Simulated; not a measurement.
# Li2CdSiS4, HSE06: a self-consistent calculation at fixed positions

Program: an electronic-structure code (development build), plane waves with its own PAW datasets. The cell is a known structure type with other elements put in, at an estimated volume. It was generated, and needn't be a real material.

## Input

Lengths are in Å, energies in eV and positions fractional. Keys for the starting density, mixing and convergence are left out.

```yaml
crystal:
  lattice:
    - [-3.139805, 3.139805, 3.757631]
    - [3.139805, -3.139805, 3.757631]
    - [3.139805, 3.139805, -3.757631]
  atoms:
    - { symbol: Li, position: [0.75, 0.25, 0.5] }
    - { symbol: Li, position: [0.25, 0.75, 0.5] }
    - { symbol: Cd, position: [0.5, 0.5, 0.0] }
    - { symbol: Si, position: [0.0, 0.0, 0.0] }
    - { symbol: S, position: [0.34781, 0.34781, 0.38182] }
    - { symbol: S, position: [0.65219, 0.03401, 0.0] }
    - { symbol: S, position: [0.96599, 0.96599, 0.61818] }
    - { symbol: S, position: [0.03401, 0.65219, 0.0] }
kpoints:
  mp_grid: { grid: [2, 2, 3], shift: [0, 0, 0] }
magnetization:
  spin_polarized: false
scf:
  occupations: { method: methfessel_paxton, width: 0.0178 }
hamiltonian:
  pseudopotentials: { kind: paw }
  xc: hse06
basis:
  ecutwfc: 420
```

## Result

The hybrid ran on the mesh above. Its free energy and density were then corrected to a 4×4×4 mesh, by adding the change that a PBE run showed between the two meshes.

- Free energy: -12921.3618 eV per cell, -1615.1702 eV per atom (its zero depends on the PAW datasets)
- Valence electrons: 54
- k-points at the start of the run: 6
- Spin: not polarised

Electrons near each atom are the smooth valence density's integral over a sphere (radii in Å: Li 1.40, Cd 1.40, Si 1.40, S 1.32). The spheres may overlap, only waves up to 11 Å⁻¹ are summed, and the values aren't ionic charges.

| Atom | Electrons |
|---|---|
| Li 1 | 2.99 |
| Li 2 | 2.99 |
| Cd 3 | 18.35 |
| Si 4 | 4.47 |
| S 5 | 5.52 |
| S 6 | 5.52 |
| S 7 | 5.52 |
| S 8 | 5.52 |

Long-wave Fourier components of the smooth valence density, as its integral over the cell times exp(-iG·r), in electrons:

| h k l | d, Å | Re | Im |
|---|---|---|---|
| 0 1 0 | 4.819 | -10.8 | 0.00 |
| 0 1 -1 | 4.819 | -10.8 | 0.00 |
| 1 0 0 | 4.819 | -10.8 | 0.00 |
| 1 0 -1 | 4.819 | -10.8 | 0.00 |
| 0 0 1 | 4.440 | 16.0 | 0.00 |
| 1 -1 0 | 4.440 | 16.0 | 0.00 |
| 1 1 -1 | 3.758 | 6.94 | 0.00 |
| 1 -1 1 | 3.140 | 10.2 | 0.00 |
| 1 -1 -1 | 3.140 | 10.2 | 0.00 |
| 0 2 -1 | 2.868 | 17.1 | -7.93 |
| 1 1 0 | 2.868 | 17.1 | 7.92 |
| 1 1 -2 | 2.868 | 17.1 | 7.92 |
| 2 0 -1 | 2.868 | 17.1 | -7.93 |
| 0 1 1 | 2.631 | -12.8 | 4.44 |

This state isn't known to be the ground state.
